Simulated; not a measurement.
# F3Sn2Rb2, r2SCAN with spin-orbit coupling: a self-consistent calculation at fixed positions

Program: an electronic-structure code (development build), plane waves with its own PAW datasets. The cell is a known structure type with other elements put in, at an estimated volume. It was generated, and needn't be a real material.

## Input

Lengths are in Å, energies in eV and positions fractional. Keys for the starting density, mixing and convergence are left out.

```yaml
crystal:
  lattice:
    - [3.132969, 1.808821, 4.986511]
    - [-3.132969, 1.808821, 4.986511]
    - [0.0, -3.617642, 4.986511]
  atoms:
    - { symbol: F, position: [0.0, 0.0, 0.5] }
    - { symbol: F, position: [0.5, 0.0, 0.0] }
    - { symbol: F, position: [0.0, 0.5, 0.0] }
    - { symbol: Sn, position: [0.24013, 0.24013, 0.24013] }
    - { symbol: Sn, position: [0.75987, 0.75987, 0.75987] }
    - { symbol: Rb, position: [0.0, 0.0, 0.0] }
    - { symbol: Rb, position: [0.5, 0.5, 0.5] }
kpoints:
  mp_grid: { grid: [4, 4, 4], shift: [0.0, 0.0, 0.0] }
magnetization:
  noncollinear: true
  spin_orbit: true
scf:
  occupations: { method: cold, width: 0.0194 }
hamiltonian:
  pseudopotentials: { kind: paw_fr }
  xc: r2scan
basis:
  ecutwfc: 500
```

## Result

- Free energy: -21034.5954 eV per cell, -3004.9422 eV per atom (its zero depends on the PAW datasets)
- Energy extrapolated to zero smearing: -21034.5953 eV per cell
- Valence electrons: 67
- k-points at the start of the run: 13
- Spin: spinor wavefunctions, with every site's spin moment under 0.01 μB

Electrons near each atom are the smooth valence density's integral over a sphere (radii in Å: F 0.96, Sn 1.40, Rb 1.40). The spheres may overlap, only waves up to 11 Å⁻¹ are summed, and the values aren't ionic charges.

| Atom | Electrons |
|---|---|
| F 1 | 6.77 |
| F 2 | 6.77 |
| F 3 | 6.77 |
| Sn 4 | 12.27 |
| Sn 5 | 12.27 |
| Rb 6 | 7.48 |
| Rb 7 | 7.48 |

Long-wave Fourier components of the smooth valence density, as its integral over the cell times exp(-iG·r), in electrons:

| h k l | d, Å | Re | Im |
|---|---|---|---|
| 0 0 1 | 5.101 | 7.67 | 0.00 |
| 0 1 0 | 5.101 | 7.67 | 0.00 |
| 1 0 0 | 5.101 | 7.67 | 0.00 |
| 1 1 1 | 4.987 | -22.8 | 0.00 |
| 1 0 1 | 4.392 | -15.2 | 0.00 |
| 0 1 1 | 4.392 | -15.2 | 0.00 |
| 1 1 0 | 4.392 | -15.2 | 0.00 |
| 0 1 -1 | 3.133 | 19.9 | 0.00 |
| 1 0 -1 | 3.133 | 19.9 | 0.00 |
| 1 -1 0 | 3.133 | 19.9 | 0.00 |
| 1 1 2 | 3.079 | 19.1 | 0.00 |
| 1 2 1 | 3.079 | 19.1 | 0.00 |
| 2 1 1 | 3.079 | 19.1 | 0.00 |
| 1 -1 -1 | 2.670 | -14.4 | 0.00 |

This state isn't known to be the ground state.
